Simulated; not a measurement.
# Ag2Cu2Sn2, r2SCAN: a self-consistent calculation at fixed positions

Program: an electronic-structure code (development build), plane waves with its own PAW datasets. The cell is a known structure type with other elements put in, then strained and with its atoms displaced. It was generated, and needn't be a real material.

## Input

Lengths are in Å, energies in eV and positions fractional. Keys for the starting density, mixing and convergence are left out.

```yaml
crystal:
  lattice:
    - [4.474019, 0.042042, -0.051524]
    - [-2.2006, 3.854451, 0.02014]
    - [-0.084431, -0.010638, 7.513325]
  atoms:
    - { symbol: Ag, position: [0.023763, 0.998434, 0.260667] }
    - { symbol: Ag, position: [0.99893, 0.008832, 0.737638] }
    - { symbol: Cu, position: [0.356978, 0.694118, 0.053627] }
    - { symbol: Cu, position: [0.658309, 0.334277, 0.560334] }
    - { symbol: Sn, position: [0.345272, 0.669773, 0.487317] }
    - { symbol: Sn, position: [0.674591, 0.31219, 0.975261] }
kpoints:
  mp_grid: { grid: [5, 5, 3], shift: [0.0, 0.0, 0.5] }
magnetization:
  spin_polarized: false
scf:
  occupations: { method: fermi_dirac }
  lower_state_search: "off"
hamiltonian:
  pseudopotentials: { kind: paw }
  xc: r2scan
basis:
  ecutwfc: 500
```

## Result

- Free energy: -40545.7163 eV per cell, -6757.6194 eV per atom (its zero depends on the PAW datasets)
- Energy extrapolated to zero smearing: -40545.6564 eV per cell
- Valence electrons: 104
- k-points at the start of the run: 38
- Spin: not polarised

Electrons near each atom are the smooth valence density's integral over a sphere (radii in Å: Ag 1.40, Cu 1.40, Sn 1.40). The spheres may overlap, only waves up to 11 Å⁻¹ are summed, and the values aren't ionic charges.

| Atom | Electrons |
|---|---|
| Ag 1 | 17.89 |
| Ag 2 | 17.90 |
| Cu 3 | 18.40 |
| Cu 4 | 18.44 |
| Sn 5 | 12.23 |
| Sn 6 | 12.21 |

Long-wave Fourier components of the smooth valence density, as its integral over the cell times exp(-iG·r), in electrons:

| h k l | d, Å | Re | Im |
|---|---|---|---|
| 0 0 1 | 7.512 | -2.40 | 1.65 |
| 1 0 0 | 3.906 | 0.50 | -0.56 |
| 0 1 0 | 3.875 | 7.31 | 0.08 |
| 1 -1 0 | 3.843 | 2.82 | -0.78 |
| 0 0 2 | 3.756 | 14.0 | -16.7 |
| 1 0 -1 | 3.495 | 10.6 | -7.77 |
| 0 1 -1 | 3.447 | -11.3 | 11.3 |
| 1 -1 -1 | 3.447 | -13.0 | 10.8 |
| 0 1 1 | 3.440 | 13.7 | 8.57 |
| 1 0 1 | 3.436 | -15.0 | -7.88 |
| 1 -1 1 | 3.396 | 3.18 | 10.1 |
| 1 0 -2 | 2.736 | -43.3 | -6.82 |
| 1 -1 -2 | 2.711 | -40.8 | -3.98 |
| 0 1 -2 | 2.700 | -38.8 | -4.16 |

This state isn't known to be the ground state.
